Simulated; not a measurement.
# Mn2P2, r2SCAN: a self-consistent calculation at fixed positions

Program: an electronic-structure code (development build), plane waves with its own PAW datasets. The cell is a crystal's, with a point defect. It was generated, and needn't be a real material.

## Input

Lengths are in Å, energies in eV and positions fractional. Keys for the starting density, mixing and convergence are left out.

```yaml
crystal:
  lattice:
    - [-0.037816, 4.250085, 0.155778]
    - [4.046217, -0.037816, -0.045327]
    - [2.082815, 1.835955, -6.932249]
  atoms:
    - { symbol: Mn, position: [0.760669, 0.241701, 0.499225] }
    - { symbol: Mn, position: [0.242512, 0.753348, 0.496104] }
    - { symbol: P, position: [0.337786, 0.342461, 0.320112] }
    - { symbol: P, position: [0.644812, 0.668732, 0.675976] }
kpoints:
  mp_grid: { grid: [4, 5, 3], shift: [0.0, 0.0, 0.0] }
magnetization:
  spin_polarized: false
scf:
  occupations: { method: fermi_dirac }
  lower_state_search: "off"
hamiltonian:
  pseudopotentials: { kind: paw }
  xc: r2scan
basis:
  ecutwfc: 500
```

## Result

- Free energy: -9323.4787 eV per cell, -2330.8697 eV per atom (its zero depends on the PAW datasets)
- Energy extrapolated to zero smearing: -9323.3144 eV per cell
- Valence electrons: 40
- k-points at the start of the run: 31
- Spin: not polarised

Electrons near each atom are the smooth valence density's integral over a sphere (radii in Å: Mn 1.40, P 1.39). The spheres may overlap, only waves up to 11 Å⁻¹ are summed, and the values aren't ionic charges.

| Atom | Electrons |
|---|---|
| Mn 1 | 14.43 |
| Mn 2 | 14.44 |
| P 3 | 4.47 |
| P 4 | 4.48 |

Long-wave Fourier components of the smooth valence density, as the integral over the cell of the density times exp(-iG·r), in electrons:

| h k l | d, Å | Re | Im |
|---|---|---|---|
| 0 0 1 | 6.972 | -31.2 | -0.45 |
| 1 0 0 | 4.144 | -1.90 | -0.20 |
| 1 0 1 | 3.975 | -4.24 | -0.18 |
| 0 1 1 | 3.907 | -3.52 | 0.05 |
| 0 1 0 | 3.863 | -1.81 | 0.11 |
| 0 0 2 | 3.486 | 19.8 | 0.59 |
| 1 0 -1 | 3.256 | 3.10 | 0.20 |
| 0 1 2 | 3.084 | 4.03 | -0.03 |
| 1 0 2 | 3.022 | 5.16 | 0.32 |
| 0 1 -1 | 3.019 | 2.51 | -0.18 |
| 1 -1 0 | 2.952 | -17.0 | 0.85 |
| 1 1 1 | 2.902 | -17.0 | -0.30 |
| 1 -1 -1 | 2.787 | 18.5 | -0.90 |
| 1 1 0 | 2.714 | 18.2 | 0.09 |

This state isn't known to be the ground state. Spin polarisation was switched off, and a magnetic state may lie much lower.
